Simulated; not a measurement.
# Ag2, HSE06: a self-consistent calculation at fixed positions

Program: an electronic-structure code (development build), plane waves with its own PAW datasets. The cell is a known structure type with other elements put in, at an estimated volume. It was generated, and needn't be a real material.

## Input

Lengths are in Å, energies in eV and positions fractional. Keys for the starting density, mixing and convergence are left out.

```yaml
crystal:
  lattice:
    - [1.563718, 2.708434, 0.0]
    - [-1.563718, 2.708434, 0.0]
    - [0.0, 0.0, 5.047341]
  atoms:
    - { symbol: Ag, position: [0.33333, 0.33334, 0.25] }
    - { symbol: Ag, position: [0.66666, 0.66667, 0.75] }
kpoints:
  mp_grid: { grid: [5, 5, 2], shift: [0, 0, 0] }
magnetization:
  spin_polarized: false
scf:
  occupations: { method: gaussian, width: 0.1083 }
hamiltonian:
  pseudopotentials: { kind: paw }
  xc: hse06
basis:
  ecutwfc: 420
```

## Result

The hybrid ran on the mesh above. Its free energy and density were then corrected to a 7×7×4 mesh, by adding the change that a PBE run showed between the two meshes.

- Free energy: -15187.3938 eV per cell, -7593.6969 eV per atom (its zero depends on the PAW datasets)
- Valence electrons: 38
- k-points at the start of the run: 10
- Spin: not polarised

Electrons near each atom are the smooth valence density's integral over a sphere (radii in Å: Ag 1.40). The spheres may overlap, only waves up to 11 Å⁻¹ are summed, and the values aren't ionic charges.

| Atom | Electrons |
|---|---|
| Ag 1 | 17.91 |
| Ag 2 | 17.91 |

Long-wave Fourier components of the smooth valence density, as its integral over the cell times exp(-iG·r), in electrons:

| h k l | d, Å | Re | Im |
|---|---|---|---|
| 0 1 0 | 2.708 | -11.7 | 0.00 |
| 1 0 0 | 2.708 | -11.7 | 0.00 |
| 1 1 0 | 2.708 | -11.7 | 0.00 |
| 0 0 2 | 2.524 | -21.9 | 0.00 |
| 0 1 1 | 2.386 | -18.0 | 0.00 |
| 0 1 -1 | 2.386 | 18.0 | 0.00 |
| 1 0 1 | 2.386 | -18.0 | 0.00 |
| 1 0 -1 | 2.386 | 18.0 | 0.00 |
| 1 1 1 | 2.386 | 18.0 | 0.00 |
| 1 1 -1 | 2.386 | -18.0 | 0.00 |
| 0 1 2 | 1.846 | 7.51 | 0.00 |
| 0 1 -2 | 1.846 | 7.51 | 0.00 |
| 1 0 2 | 1.846 | 7.51 | 0.00 |
| 1 0 -2 | 1.846 | 7.51 | 0.00 |

This state isn't known to be the ground state.
